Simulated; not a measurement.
# Mo8Tl4, PBE: a self-consistent calculation at fixed positions

Program: an electronic-structure code (development build), plane waves with its own PAW datasets. The cell is a known structure type with other elements put in, then strained and with its atoms displaced. It was generated, and needn't be a real material.

## Input

Lengths are in Å, energies in eV and positions fractional. Keys for the starting density, mixing and convergence are left out.

```yaml
crystal:
  lattice:
    - [6.435148, 0.086881, -0.134194]
    - [0.063442, 4.820939, -0.039692]
    - [-0.182613, -0.073969, 9.025934]
  atoms:
    - { symbol: Mo, position: [0.166606, 0.252921, 0.065423] }
    - { symbol: Mo, position: [0.343755, 0.747283, 0.568869] }
    - { symbol: Mo, position: [0.670713, 0.274003, 0.441984] }
    - { symbol: Mo, position: [0.839466, 0.720783, 0.929051] }
    - { symbol: Mo, position: [0.021365, 0.25483, 0.691304] }
    - { symbol: Mo, position: [0.457124, 0.752986, 0.198503] }
    - { symbol: Mo, position: [0.541557, 0.249565, 0.794443] }
    - { symbol: Mo, position: [0.960498, 0.720429, 0.309513] }
    - { symbol: Tl, position: [0.219214, 0.25041, 0.385425] }
    - { symbol: Tl, position: [0.280152, 0.763638, 0.886322] }
    - { symbol: Tl, position: [0.728456, 0.249222, 0.109522] }
    - { symbol: Tl, position: [0.764329, 0.74857, 0.608217] }
kpoints:
  mp_grid: { grid: [3, 4, 2], shift: [0.5, 0.0, 0.0] }
magnetization:
  spin_polarized: false
scf:
  occupations: { method: fermi_dirac }
  lower_state_search: "off"
hamiltonian:
  pseudopotentials: { kind: paw }
  xc: pbe
basis:
  ecutwfc: 420
```

## Result

- Free energy: -85406.5911 eV per cell, -7117.2159 eV per atom (its zero depends on the PAW datasets)
- Energy extrapolated to zero smearing: -85406.2577 eV per cell
- Valence electrons: 164
- k-points at the start of the run: 14
- Spin: not polarised

Electrons near each atom are the smooth valence density's integral over a sphere (radii in Å: Mo 1.40, Tl 1.40). The spheres may overlap, only waves up to 11 Å⁻¹ are summed, and the values aren't ionic charges.

| Atom | Electrons |
|---|---|
| Mo 1 | 12.19 |
| Mo 2 | 12.22 |
| Mo 3 | 12.22 |
| Mo 4 | 12.18 |
| Mo 5 | 12.13 |
| Mo 6 | 12.10 |
| Mo 7 | 12.12 |
| Mo 8 | 12.14 |
| Tl 9 | 11.42 |
| Tl 10 | 11.41 |
| Tl 11 | 11.38 |
| Tl 12 | 11.50 |

Long-wave Fourier components of the smooth valence density, as its integral over the cell times exp(-iG·r), in electrons:

| h k l | d, Å | Re | Im |
|---|---|---|---|
| 0 0 1 | 9.019 | -2.05 | 1.29 |
| 1 0 0 | 6.429 | -0.08 | 1.85 |
| 1 0 -1 | 5.339 | 4.40 | -0.45 |
| 1 0 1 | 5.137 | -0.11 | -3.23 |
| 0 1 0 | 4.819 | -5.39 | -0.28 |
| 0 0 2 | 4.510 | 2.11 | -1.02 |
| 0 1 -1 | 4.278 | 3.22 | -1.62 |
| 0 1 1 | 4.223 | -0.53 | 1.39 |
| 1 1 0 | 3.905 | -1.21 | -5.97 |
| 1 -1 0 | 3.809 | -4.00 | -1.39 |
| 1 0 -2 | 3.765 | -3.51 | -1.60 |
| 1 1 -1 | 3.634 | -1.70 | -1.91 |
| 1 0 2 | 3.623 | 5.09 | 3.21 |
| 1 1 1 | 3.536 | -1.75 | 2.43 |

This state isn't known to be the ground state.
